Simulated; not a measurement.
# Ta2I3O2, a composed functional: a self-consistent calculation at fixed positions

Program: an electronic-structure code (development build), plane waves with its own PAW datasets. The cell is a crystal's, with a point defect. It was generated, and needn't be a real material.

## Input

Lengths are in Å, energies in eV and positions fractional. Keys for the starting density, mixing and convergence are left out.

```yaml
crystal:
  lattice:
    - [-0.035418, 4.009307, -0.004616]
    - [7.871594, -2.07482, -0.055234]
    - [2.081502, -0.009507, -7.123433]
  atoms:
    - { symbol: Ta, position: [0.003007, 0.002227, 0.719655] }
    - { symbol: Ta, position: [0.991428, 0.998659, 0.293762] }
    - { symbol: I, position: [0.113923, 0.255607, 0.923227] }
    - { symbol: I, position: [0.873714, 0.737847, 0.06444] }
    - { symbol: I, position: [0.166382, 0.318086, 0.401097] }
    - { symbol: O, position: [0.489852, 0.98286, 0.707902] }
    - { symbol: O, position: [0.523732, 0.014302, 0.287154] }
kpoints:
  mp_grid: { grid: [5, 3, 3], shift: [0.0, 0.5, 0.5] }
magnetization:
  spin_polarized: false
scf:
  occupations: { method: fermi_dirac }
  lower_state_search: "off"
hamiltonian:
  pseudopotentials: { kind: paw }
  xc: { exchange: { b88: 0.68, rpbe: 0.32 }, correlation: pbe }
total_charge: -2
basis:
  ecutwfc: 420
```

## Result

- Free energy: -43639.7421 eV per cell, -6234.2489 eV per atom (its zero depends on the PAW datasets)
- Energy extrapolated to zero smearing: -43639.6814 eV per cell
- Valence electrons: 91
- k-points at the start of the run: 23
- Spin: not polarised

Electrons near each atom are the smooth valence density's integral over a sphere (radii in Å: Ta 1.40, I 1.40, O 0.95). The spheres may overlap, only waves up to 11 Å⁻¹ are summed, and the values aren't ionic charges.

| Atom | Electrons |
|---|---|
| Ta 1 | 11.35 |
| Ta 2 | 11.36 |
| I 3 | 15.28 |
| I 4 | 15.25 |
| I 5 | 15.27 |
| O 6 | 5.71 |
| O 7 | 5.73 |

Long-wave Fourier components of the smooth valence density, as its integral over the cell times exp(-iG·r), in electrons:

| h k l | d, Å | Re | Im |
|---|---|---|---|
| 0 1 0 | 7.522 | 26.3 | -14.0 |
| 0 0 1 | 7.108 | 6.99 | -7.61 |
| 0 1 1 | 6.118 | -0.39 | 15.2 |
| 0 1 -1 | 4.554 | -7.32 | 6.47 |
| 1 -1 0 | 3.891 | 29.5 | 11.1 |
| 1 0 0 | 3.857 | 30.4 | -9.05 |
| 0 2 1 | 3.807 | -18.8 | -4.76 |
| 0 2 0 | 3.761 | -5.74 | 8.24 |
| 0 1 2 | 3.643 | 3.74 | -5.39 |
| 0 0 2 | 3.554 | -3.86 | 12.9 |
| 1 -1 -1 | 3.521 | 8.25 | -4.54 |
| 1 0 1 | 3.503 | 11.6 | 6.33 |
| 1 -1 1 | 3.314 | 4.90 | -10.6 |
| 1 0 -1 | 3.287 | 6.35 | 10.4 |

This state isn't known to be the ground state.
